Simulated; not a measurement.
# MgS, r2SCAN0: a self-consistent calculation at fixed positions

Program: an electronic-structure code (development build), plane waves with its own PAW datasets. The cell is strained, with displaced atoms. It was generated, and needn't be a real material.

## Input

Lengths are in Å, energies in eV and positions fractional. Keys for the starting density, mixing and convergence are left out.

```yaml
crystal:
  lattice:
    - [0.000185, 2.649101, 2.655088]
    - [2.644967, -0.004293, 2.659567]
    - [2.647744, 2.656356, -0.00707]
  atoms:
    - { symbol: Mg, position: [0.997543, 0.005704, 0.985457] }
    - { symbol: S, position: [0.526962, 0.484318, 0.487789] }
kpoints:
  mp_grid: { grid: [4, 4, 4], shift: [0, 0, 0] }
magnetization:
  spin_polarized: false
scf:
  occupations: { method: fermi_dirac }
hamiltonian:
  pseudopotentials: { kind: paw }
  xc: r2scan0
basis:
  ecutwfc: 500
```

## Result

The hybrid ran on the mesh above. Its free energy and density were then corrected to a 6×6×6 mesh, by adding the change that an r2SCAN run showed between the two meshes.

- Free energy: -2835.1764 eV per cell, -1417.5882 eV per atom (its zero depends on the PAW datasets)
- Valence electrons: 16
- k-points at the start of the run: 36
- Spin: not polarised

Electrons near each atom are the smooth valence density's integral over a sphere (radii in Å: Mg 1.40, S 1.32). The spheres may overlap, only waves up to 11 Å⁻¹ are summed, and the values aren't ionic charges.

| Atom | Electrons |
|---|---|
| Mg 1 | 8.86 |
| S 2 | 5.46 |

Long-wave Fourier components of the smooth valence density, as its integral over the cell times exp(-iG·r), in electrons:

| h k l | d, Å | Re | Im |
|---|---|---|---|
| 0 0 1 | 3.071 | 4.26 | 0.43 |
| 0 1 0 | 3.067 | 4.30 | -0.55 |
| 1 1 1 | 3.060 | 4.28 | 0.50 |
| 1 0 0 | 3.060 | 4.34 | 0.61 |
| 1 1 0 | 2.661 | 8.77 | -0.28 |
| 1 0 1 | 2.655 | 8.72 | 0.53 |
| 0 1 1 | 2.646 | 8.69 | 0.73 |
| 0 1 -1 | 1.883 | 6.03 | -0.69 |
| 1 0 -1 | 1.877 | 6.02 | -0.54 |
| 1 2 1 | 1.875 | 6.04 | 0.25 |
| 2 1 1 | 1.875 | 6.02 | 0.40 |
| 1 1 2 | 1.875 | 5.97 | 0.94 |
| 1 -1 0 | 1.873 | 6.01 | 0.15 |
| 1 1 -1 | 1.606 | 4.84 | -0.55 |

This state isn't known to be the ground state.
